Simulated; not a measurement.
# MnZn6BiBa2, a composed functional: a self-consistent calculation at fixed positions

Program: an electronic-structure code (development build), plane waves with its own PAW datasets. The cell is a known structure type with other elements put in, at an estimated volume. It was generated, and needn't be a real material.

## Input

Lengths are in Å, energies in eV and positions fractional. Keys for the starting density, mixing and convergence are left out.

```yaml
crystal:
  lattice:
    - [0.0, 4.572544, 4.572544]
    - [4.572544, 0.0, 4.572544]
    - [4.572544, 4.572544, 0.0]
  atoms:
    - { symbol: Mn, position: [0.0, 0.0, 0.0] }
    - { symbol: Zn, position: [0.7357, 0.2643, 0.2643] }
    - { symbol: Zn, position: [0.2643, 0.7357, 0.2643] }
    - { symbol: Zn, position: [0.2643, 0.7357, 0.7357] }
    - { symbol: Zn, position: [0.7357, 0.2643, 0.7357] }
    - { symbol: Zn, position: [0.2643, 0.2643, 0.7357] }
    - { symbol: Zn, position: [0.7357, 0.7357, 0.2643] }
    - { symbol: Bi, position: [0.5, 0.5, 0.5] }
    - { symbol: Ba, position: [0.25, 0.25, 0.25] }
    - { symbol: Ba, position: [0.75, 0.75, 0.75] }
kpoints:
  mp_grid: { grid: [4, 4, 4], shift: [0.0, 0.0, 0.0] }
magnetization:
  spin_polarized: false
scf:
  occupations: { method: gaussian, width: 0.13 }
  lower_state_search: "off"
hamiltonian:
  pseudopotentials: { kind: paw }
  xc: { exchange: { b88: 0.73, rpw86: 0.27 }, correlation: pbe }
basis:
  ecutwfc: 420
```

## Result

- Free energy: -48316.0752 eV per cell, -4831.6075 eV per atom (its zero depends on the PAW datasets)
- Energy extrapolated to zero smearing: -48316.0506 eV per cell
- Valence electrons: 122
- k-points at the start of the run: 8
- Spin: not polarised

Electrons near each atom are the smooth valence density's integral over a sphere (radii in Å: Mn 1.40, Zn 1.40, Bi 1.40, Ba 1.40). The spheres may overlap, only waves up to 11 Å⁻¹ are summed, and the values aren't ionic charges.

| Atom | Electrons |
|---|---|
| Mn 1 | 14.60 |
| Zn 2 | 11.80 |
| Zn 3 | 11.80 |
| Zn 4 | 11.80 |
| Zn 5 | 11.80 |
| Zn 6 | 11.80 |
| Zn 7 | 11.80 |
| Bi 8 | 14.38 |
| Ba 9 | 7.54 |
| Ba 10 | 7.54 |

Long-wave Fourier components of the smooth valence density, as its integral over the cell times exp(-iG·r), in electrons:

| h k l | d, Å | Re | Im |
|---|---|---|---|
| 0 0 1 | 5.280 | -4.11 | 0.00 |
| 0 1 0 | 5.280 | -4.11 | 0.00 |
| 1 0 0 | 5.280 | -4.11 | 0.00 |
| 1 1 1 | 5.280 | -4.11 | 0.00 |
| 0 1 1 | 4.572 | 32.2 | 0.00 |
| 1 0 1 | 4.572 | 32.2 | 0.00 |
| 1 1 0 | 4.572 | 32.2 | 0.00 |
| 1 2 1 | 3.233 | 10.2 | 0.00 |
| 2 1 1 | 3.233 | 10.2 | 0.00 |
| 0 1 -1 | 3.233 | 10.2 | 0.00 |
| 1 0 -1 | 3.233 | 10.2 | 0.00 |
| 1 1 2 | 3.233 | 10.2 | 0.00 |
| 1 -1 0 | 3.233 | 10.2 | 0.00 |
| 0 1 2 | 2.757 | 3.90 | 0.00 |

This state isn't known to be the ground state.
